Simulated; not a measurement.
# GaKRb2F6, PBEsol: a self-consistent calculation at fixed positions

Program: an electronic-structure code (development build), plane waves with its own PAW datasets. The cell is a known structure type with other elements put in, at an estimated volume. It was generated, and needn't be a real material.

## Input

Lengths are in Å, energies in eV and positions fractional. Keys for the starting density, mixing and convergence are left out.

```yaml
crystal:
  lattice:
    - [0.0, 6.327485, 0.0]
    - [6.327485, 0.0, 0.0]
    - [3.163743, 3.163743, -4.484044]
  atoms:
    - { symbol: Ga, position: [0.0, 0.0, 0.0] }
    - { symbol: K, position: [0.5, 0.5, 0.0] }
    - { symbol: Rb, position: [0.75, 0.25, 0.5] }
    - { symbol: Rb, position: [0.25, 0.75, 0.5] }
    - { symbol: F, position: [0.261, 0.807, 0.0] }
    - { symbol: F, position: [0.807, 0.739, 0.0] }
    - { symbol: F, position: [0.739, 0.193, 0.0] }
    - { symbol: F, position: [0.193, 0.261, 0.0] }
    - { symbol: F, position: [0.214, 0.214, 0.572] }
    - { symbol: F, position: [0.786, 0.786, 0.428] }
kpoints:
  mp_grid: { grid: [4, 4, 4], shift: [0.0, 0.0, 0.5] }
magnetization:
  spin_polarized: false
scf:
  occupations: { method: fermi_dirac }
  lower_state_search: "off"
hamiltonian:
  pseudopotentials: { kind: paw }
  xc: pbesol
basis:
  ecutwfc: 420
```

## Result

- Free energy: -16506.8313 eV per cell, -1650.6831 eV per atom (its zero depends on the PAW datasets)
- Energy extrapolated to zero smearing: -16506.8313 eV per cell
- Valence electrons: 82
- k-points at the start of the run: 12
- Spin: not polarised

Electrons near each atom are the smooth valence density's integral over a sphere (radii in Å: Ga 1.40, K 1.40, Rb 1.40, F 0.96). The spheres may overlap, only waves up to 11 Å⁻¹ are summed, and the values aren't ionic charges.

| Atom | Electrons |
|---|---|
| Ga 1 | 12.43 |
| K 2 | 7.94 |
| Rb 3 | 7.41 |
| Rb 4 | 7.41 |
| F 5 | 6.67 |
| F 6 | 6.67 |
| F 7 | 6.67 |
| F 8 | 6.67 |
| F 9 | 6.68 |
| F 10 | 6.68 |

Long-wave Fourier components of the smooth valence density, as its integral over the cell times exp(-iG·r), in electrons:

| h k l | d, Å | Re | Im |
|---|---|---|---|
| 0 1 1 | 5.170 | 10.5 | 0.00 |
| 1 0 1 | 5.170 | 10.5 | 0.00 |
| 0 1 0 | 5.170 | 10.5 | 0.00 |
| 1 0 0 | 5.170 | 10.5 | 0.00 |
| 0 0 1 | 4.484 | 19.2 | 0.00 |
| 1 1 1 | 4.474 | 17.1 | 0.00 |
| 1 -1 0 | 4.474 | 17.1 | 0.00 |
| 1 1 2 | 3.167 | 12.6 | 0.00 |
| 1 -1 1 | 3.167 | 12.6 | 0.00 |
| 1 -1 -1 | 3.167 | 12.6 | 0.00 |
| 1 1 0 | 3.167 | 12.6 | 0.00 |
| 0 2 1 | 3.164 | 14.9 | 0.00 |
| 2 0 1 | 3.164 | 14.9 | 0.00 |
| 0 1 2 | 2.703 | 0.24 | 0.00 |

This state isn't known to be the ground state.
